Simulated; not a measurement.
# N4As8, a composed functional: a self-consistent calculation at fixed positions

Program: an electronic-structure code (development build), plane waves with its own PAW datasets. The cell is a crystal's, with a point defect. It was generated, and needn't be a real material.

## Input

Lengths are in Å, energies in eV and positions fractional. Keys for the starting density, mixing and convergence are left out.

```yaml
crystal:
  lattice:
    - [5.874853, -0.00641, 0.022175]
    - [-0.006364, 5.822986, -0.006271]
    - [-2.616369, -0.002826, 5.280411]
  atoms:
    - { symbol: "N", position: [0.292084, 0.010423, 0.268599] }
    - { symbol: "N", position: [0.727199, 0.48477, 0.196907] }
    - { symbol: As, position: [0.732933, 0.019046, 0.761447] }
    - { symbol: "N", position: [0.246752, 0.472062, 0.785797] }
    - { symbol: As, position: [0.294725, 0.364488, 0.142877] }
    - { symbol: As, position: [0.644758, 0.888316, 0.328628] }
    - { symbol: "N", position: [0.632089, 0.633317, 0.85059] }
    - { symbol: As, position: [0.332101, 0.114646, 0.686192] }
    - { symbol: As, position: [0.192955, 0.60614, 0.382719] }
    - { symbol: As, position: [0.822752, 0.13679, 0.118172] }
    - { symbol: As, position: [0.813551, 0.34073, 0.630115] }
    - { symbol: As, position: [0.194161, 0.871632, 0.875282] }
kpoints:
  mp_grid: { grid: [4, 3, 4], shift: [0.0, 0.5, 0.5] }
magnetization:
  spin_polarized: false
scf:
  occupations: { method: fermi_dirac, width: 0.0156 }
  lower_state_search: "off"
hamiltonian:
  pseudopotentials: { kind: paw }
  xc: { exchange: { rpbe: 0.89, pbe: 0.11 }, correlation: lyp }
basis:
  ecutwfc: 420
```

## Result

- Free energy: -40411.9712 eV per cell, -3367.6643 eV per atom (its zero depends on the PAW datasets)
- Energy extrapolated to zero smearing: -40411.9696 eV per cell
- Valence electrons: 140
- k-points at the start of the run: 24
- Spin: not polarised

Electrons near each atom are the smooth valence density's integral over a sphere (radii in Å: N 1.02, As 1.40). The spheres may overlap, only waves up to 11 Å⁻¹ are summed, and the values aren't ionic charges.

| Atom | Electrons |
|---|---|
| N 1 | 4.65 |
| N 2 | 4.43 |
| As 3 | 15.09 |
| N 4 | 4.54 |
| As 5 | 14.19 |
| As 6 | 14.14 |
| N 7 | 4.33 |
| As 8 | 14.42 |
| As 9 | 13.92 |
| As 10 | 14.50 |
| As 11 | 14.10 |
| As 12 | 14.23 |

Long-wave Fourier components of the smooth valence density, as its integral over the cell times exp(-iG·r), in electrons:

| h k l | d, Å | Re | Im |
|---|---|---|---|
| 0 1 0 | 5.823 | 17.2 | -13.2 |
| 0 0 1 | 5.290 | 2.59 | 3.78 |
| 1 0 0 | 5.274 | -4.21 | -2.31 |
| 1 0 -1 | 4.994 | 4.62 | -5.31 |
| 0 1 -1 | 3.920 | 0.66 | -17.4 |
| 1 -1 0 | 3.915 | -16.2 | 16.8 |
| 0 1 1 | 3.911 | 12.5 | 9.89 |
| 1 1 0 | 3.903 | 2.04 | 11.9 |
| 1 -1 -1 | 3.792 | -5.77 | 7.06 |
| 1 1 -1 | 3.789 | 1.17 | -4.30 |
| 1 0 1 | 3.112 | 0.45 | -1.47 |
| 1 0 -2 | 2.940 | -4.27 | -1.55 |
| 2 0 -1 | 2.931 | 2.46 | 7.74 |
| 0 2 0 | 2.912 | 16.8 | 4.79 |

This state isn't known to be the ground state.
